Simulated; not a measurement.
# Tb2As4Cu2, PBE: a self-consistent calculation at fixed positions

Program: an electronic-structure code (development build), plane waves with its own PAW datasets. The cell is strained, with displaced atoms. It was generated, and needn't be a real material.

## Input

Lengths are in Å, energies in eV and positions fractional. Keys for the starting density, mixing and convergence are left out.

```yaml
crystal:
  lattice:
    - [3.783896, 0.014472, 0.02768]
    - [0.014472, 3.804928, -0.007054]
    - [0.070255, -0.017904, 9.711158]
  atoms:
    - { symbol: Tb, position: [0.263024, 0.264309, 0.231706] }
    - { symbol: Tb, position: [0.772175, 0.734638, 0.766489] }
    - { symbol: As, position: [0.736486, 0.268777, 0.008431] }
    - { symbol: As, position: [0.263422, 0.737929, 0.98369] }
    - { symbol: As, position: [0.764279, 0.738924, 0.349079] }
    - { symbol: As, position: [0.215677, 0.243093, 0.664774] }
    - { symbol: Cu, position: [0.748221, 0.255806, 0.497085] }
    - { symbol: Cu, position: [0.207755, 0.762088, 0.502076] }
kpoints:
  mp_grid: { grid: [5, 5, 2], shift: [0.0, 0.5, 0.5] }
magnetization:
  spin_polarized: false
scf:
  occupations: { method: fermi_dirac }
  lower_state_search: "off"
hamiltonian:
  pseudopotentials: { kind: paw }
  xc: pbe
basis:
  ecutwfc: 420
```

## Result

- Free energy: -52557.8220 eV per cell, -6569.7277 eV per atom (its zero depends on the PAW datasets)
- Energy extrapolated to zero smearing: -52557.0608 eV per cell
- Valence electrons: 136
- k-points at the start of the run: 25
- Spin: not polarised

Electrons near each atom are the smooth valence density's integral over a sphere (radii in Å: Tb 1.40, As 1.40, Cu 1.40). The spheres may overlap, only waves up to 11 Å⁻¹ are summed, and the values aren't ionic charges.

| Atom | Electrons |
|---|---|
| Tb 1 | 17.01 |
| Tb 2 | 17.09 |
| As 3 | 14.20 |
| As 4 | 14.17 |
| As 5 | 14.45 |
| As 6 | 14.39 |
| Cu 7 | 18.91 |
| Cu 8 | 18.94 |

Long-wave Fourier components of the smooth valence density, as its integral over the cell times exp(-iG·r), in electrons:

| h k l | d, Å | Re | Im |
|---|---|---|---|
| 0 0 1 | 9.710 | -20.1 | 1.32 |
| 0 0 2 | 4.855 | 18.8 | 1.96 |
| 0 1 0 | 3.805 | -4.46 | 0.00 |
| 1 0 0 | 3.784 | 6.37 | 0.71 |
| 0 1 -1 | 3.547 | 6.67 | -1.88 |
| 1 0 1 | 3.543 | -12.8 | 2.58 |
| 0 1 1 | 3.538 | -12.3 | 0.06 |
| 1 0 -1 | 3.508 | -2.33 | -5.69 |
| 0 0 3 | 3.237 | 3.03 | -1.62 |
| 1 0 2 | 3.006 | -21.0 | 1.49 |
| 0 1 -2 | 3.000 | 26.4 | 2.54 |
| 0 1 2 | 2.989 | -24.7 | 0.29 |
| 1 0 -2 | 2.963 | 20.8 | 2.84 |
| 1 1 0 | 2.693 | 6.61 | 1.94 |

This state isn't known to be the ground state.
